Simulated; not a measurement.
# Cd8Te6, r2SCAN: a self-consistent calculation at fixed positions

Program: an electronic-structure code (development build), plane waves with its own PAW datasets. The cell is a crystal's, with a point defect. It was generated, and needn't be a real material.

## Input

Lengths are in Å, energies in eV and positions fractional. Keys for the starting density, mixing and convergence are left out.

```yaml
crystal:
  lattice:
    - [7.481297, 0.000601, 0.00851]
    - [0.000601, 7.467822, 0.008526]
    - [0.00851, 0.008526, 7.49102]
  atoms:
    - { symbol: Cd, position: [0.263153, 0.010864, 0.501156] }
    - { symbol: Te, position: [0.505514, 0.769578, 0.997674] }
    - { symbol: Te, position: [0.755538, 0.990205, 0.511817] }
    - { symbol: Te, position: [0.501443, 0.235455, 0.001498] }
    - { symbol: Te, position: [0.981972, 0.504642, 0.762763] }
    - { symbol: Te, position: [0.005529, 0.494944, 0.235797] }
    - { symbol: Te, position: [0.260567, 0.234541, 0.220381] }
    - { symbol: Cd, position: [0.270519, 0.769481, 0.734999] }
    - { symbol: Cd, position: [0.754831, 0.749699, 0.270676] }
    - { symbol: Cd, position: [0.754307, 0.25041, 0.741467] }
    - { symbol: Cd, position: [0.745132, 0.741761, 0.780229] }
    - { symbol: Cd, position: [0.757447, 0.257863, 0.237346] }
    - { symbol: Cd, position: [0.258713, 0.265453, 0.776859] }
    - { symbol: Cd, position: [0.234859, 0.740678, 0.234091] }
kpoints:
  mp_grid: { grid: [3, 3, 3], shift: [0.0, 0.0, 0.0] }
magnetization:
  spin_polarized: false
scf:
  occupations: { method: gaussian, width: 0.0104 }
  lower_state_search: "off"
hamiltonian:
  pseudopotentials: { kind: paw }
  xc: r2scan
basis:
  ecutwfc: 500
```

## Result

- Free energy: -108107.7443 eV per cell, -7721.9817 eV per atom (its zero depends on the PAW datasets)
- Energy extrapolated to zero smearing: -108107.7443 eV per cell
- Valence electrons: 256
- k-points at the start of the run: 14
- Spin: not polarised

Electrons near each atom are the smooth valence density's integral over a sphere (radii in Å: Cd 1.40, Te 1.40). The spheres may overlap, only waves up to 11 Å⁻¹ are summed, and the values aren't ionic charges.

| Atom | Electrons |
|---|---|
| Cd 1 | 18.86 |
| Te 2 | 14.40 |
| Te 3 | 14.31 |
| Te 4 | 14.52 |
| Te 5 | 14.35 |
| Te 6 | 14.40 |
| Te 7 | 14.37 |
| Cd 8 | 18.82 |
| Cd 9 | 18.87 |
| Cd 10 | 18.92 |
| Cd 11 | 19.01 |
| Cd 12 | 18.85 |
| Cd 13 | 18.87 |
| Cd 14 | 18.84 |

Long-wave Fourier components of the smooth valence density, as its integral over the cell times exp(-iG·r), in electrons:

| h k l | d, Å | Re | Im |
|---|---|---|---|
| 0 0 1 | 7.491 | 5.82 | 5.23 |
| 1 0 0 | 7.481 | -2.30 | 1.94 |
| 0 1 0 | 7.468 | 5.93 | 3.63 |
| 1 0 1 | 5.300 | -22.0 | -4.48 |
| 0 1 1 | 5.295 | -27.2 | -3.01 |
| 1 0 -1 | 5.287 | -24.8 | 6.38 |
| 1 1 0 | 5.286 | -29.0 | -7.55 |
| 1 -1 0 | 5.285 | -32.1 | -7.72 |
| 0 1 -1 | 5.283 | -33.8 | -5.68 |
| 1 1 1 | 4.325 | -2.48 | 0.39 |
| 1 -1 -1 | 4.318 | 2.65 | -0.31 |
| 1 -1 1 | 4.318 | -2.22 | 8.03 |
| 1 1 -1 | 4.312 | -12.4 | 8.48 |
| 0 0 2 | 3.745 | -86.9 | -1.34 |

This state isn't known to be the ground state.
